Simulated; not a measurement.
# Ca2Ir2O6, PBEsol: a self-consistent calculation at fixed positions

Program: an electronic-structure code (development build), plane waves with its own PAW datasets. The cell is strained, with displaced atoms. It was generated, and needn't be a real material.

## Input

Lengths are in Å, energies in eV and positions fractional. Keys for the starting density, mixing and convergence are left out.

```yaml
crystal:
  lattice:
    - [3.144227, 0.020935, -0.040176]
    - [1.539284, -4.935962, -0.049543]
    - [0.093231, -0.043586, -7.391553]
  atoms:
    - { symbol: Ca, position: [0.768592, 0.494777, 0.749351] }
    - { symbol: Ca, position: [0.284863, 0.478009, 0.270455] }
    - { symbol: Ir, position: [0.975417, 0.998686, 0.99133] }
    - { symbol: Ir, position: [0.938354, 0.015188, 0.515759] }
    - { symbol: O, position: [0.050089, 0.852121, 0.742596] }
    - { symbol: O, position: [0.937979, 0.15265, 0.248546] }
    - { symbol: O, position: [0.357225, 0.273937, 0.544046] }
    - { symbol: O, position: [0.617479, 0.757383, 0.044347] }
    - { symbol: O, position: [0.621492, 0.765341, 0.432505] }
    - { symbol: O, position: [0.40786, 0.262002, 0.952626] }
kpoints:
  mp_grid: { grid: [6, 4, 3], shift: [0.0, 0.0, 0.5] }
magnetization:
  spin_polarized: false
scf:
  occupations: { method: fermi_dirac }
  lower_state_search: "off"
hamiltonian:
  pseudopotentials: { kind: paw }
  xc: pbesol
basis:
  ecutwfc: 420
```

## Result

- Free energy: -30551.7039 eV per cell, -3055.1704 eV per atom (its zero depends on the PAW datasets)
- Energy extrapolated to zero smearing: -30551.6060 eV per cell
- Valence electrons: 90
- k-points at the start of the run: 38
- Spin: not polarised

Electrons near each atom are the smooth valence density's integral over a sphere (radii in Å: Ca 1.40, Ir 1.40, O 0.95). The spheres may overlap, only waves up to 11 Å⁻¹ are summed, and the values aren't ionic charges.

| Atom | Electrons |
|---|---|
| Ca 1 | 8.65 |
| Ca 2 | 8.71 |
| Ir 3 | 16.47 |
| Ir 4 | 16.58 |
| O 5 | 5.79 |
| O 6 | 5.68 |
| O 7 | 5.72 |
| O 8 | 5.68 |
| O 9 | 5.65 |
| O 10 | 5.69 |

Long-wave Fourier components of the smooth valence density, as its integral over the cell times exp(-iG·r), in electrons:

| h k l | d, Å | Re | Im |
|---|---|---|---|
| 0 0 1 | 7.389 | -1.06 | 1.66 |
| 0 1 0 | 4.946 | 17.6 | -2.60 |
| 0 1 1 | 4.133 | -1.46 | 2.70 |
| 0 1 -1 | 4.087 | 3.54 | 0.14 |
| 0 0 2 | 3.695 | 15.8 | 1.35 |
| 1 0 0 | 3.007 | 13.5 | 5.80 |
| 1 1 0 | 2.984 | 14.6 | 5.63 |
| 0 1 2 | 2.977 | 23.9 | -2.58 |
| 0 1 -2 | 2.943 | 24.7 | 1.65 |
| 1 0 1 | 2.806 | -4.87 | 3.30 |
| 1 1 1 | 2.794 | 2.51 | -0.57 |
| 1 0 -1 | 2.766 | 3.79 | -3.80 |
| 1 1 -1 | 2.740 | -0.51 | -2.86 |
| 0 2 0 | 2.473 | 7.31 | 3.10 |

This state isn't known to be the ground state.
